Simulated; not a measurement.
# CH4, a composed functional: a self-consistent calculation at fixed positions

Program: an electronic-structure code (development build), plane waves with its own PAW datasets. The system is an isolated atom, molecule or cluster in a periodic box.

## Input

Lengths are in Å, energies in eV and positions fractional. Keys for the starting density, mixing and convergence are left out.

```yaml
crystal:
  lattice:
    - [9.14104, 0.0, 0.0]
    - [0.0, 9.182594, 0.0]
    - [0.0, 0.0, 9.33438]
  atoms:
    - { symbol: C, position: [0.480059925, 0.51829443, 0.507537072] }
    - { symbol: H, position: [0.491757304, 0.413751817, 0.539854322] }
    - { symbol: H, position: [0.429869256, 0.514789496, 0.407023798] }
    - { symbol: H, position: [0.584367312, 0.570111103, 0.495284719] }
    - { symbol: H, position: [0.415632688, 0.586248183, 0.592976202] }
kpoints:
  mp_grid: { grid: [1, 1, 1], shift: [0.0, 0.0, 0.0] }
magnetization:
  spin_polarized: false
scf:
  occupations: { method: gaussian, width: 0.0793 }
  lower_state_search: "off"
hamiltonian:
  pseudopotentials: { kind: paw }
  xc: { exchange: { slater: 0.84, b88: 0.16 }, correlation: pbe }
basis:
  ecutwfc: 420
```

## Result

- Free energy: -300.9631 eV per cell, -60.1926 eV per atom (its zero depends on the PAW datasets)
- Energy extrapolated to zero smearing: -300.9631 eV per cell
- Valence electrons: 8
- k-points at the start of the run: 1
- Spin: not polarised

Electrons near each atom are the smooth valence density's integral over a sphere (radii in Å: C 1.06, H 0.66). The spheres may overlap, only waves up to 11 Å⁻¹ are summed, and the values aren't ionic charges.

| Atom | Electrons |
|---|---|
| C 1 | 4.67 |
| H 2 | 0.96 |
| H 3 | 0.91 |
| H 4 | 0.87 |
| H 5 | 0.76 |

Long-wave Fourier components of the smooth valence density, as its integral over the cell times exp(-iG·r), in electrons:

| h k l | d, Å | Re | Im |
|---|---|---|---|
| 0 0 1 | 9.334 | -7.27 | 0.39 |
| 0 1 0 | 9.183 | -7.22 | 0.93 |
| 1 0 0 | 9.141 | -7.21 | -0.93 |
| 0 1 1 | 6.546 | 6.48 | -1.09 |
| 0 1 -1 | 6.546 | 6.66 | -0.53 |
| 1 0 1 | 6.531 | 6.65 | 0.41 |
| 1 0 -1 | 6.531 | 6.49 | 1.11 |
| 1 1 0 | 6.478 | 6.63 | 0.08 |
| 1 -1 0 | 6.478 | 6.41 | 1.61 |
| 1 1 1 | 5.322 | -6.00 | 0.32 |
| 1 1 -1 | 5.322 | -6.04 | -0.37 |
| 1 -1 1 | 5.322 | -5.99 | -1.20 |
| 1 -1 -1 | 5.322 | -5.77 | -1.53 |
| 0 0 2 | 4.667 | 5.48 | -0.64 |

This state isn't known to be the ground state.
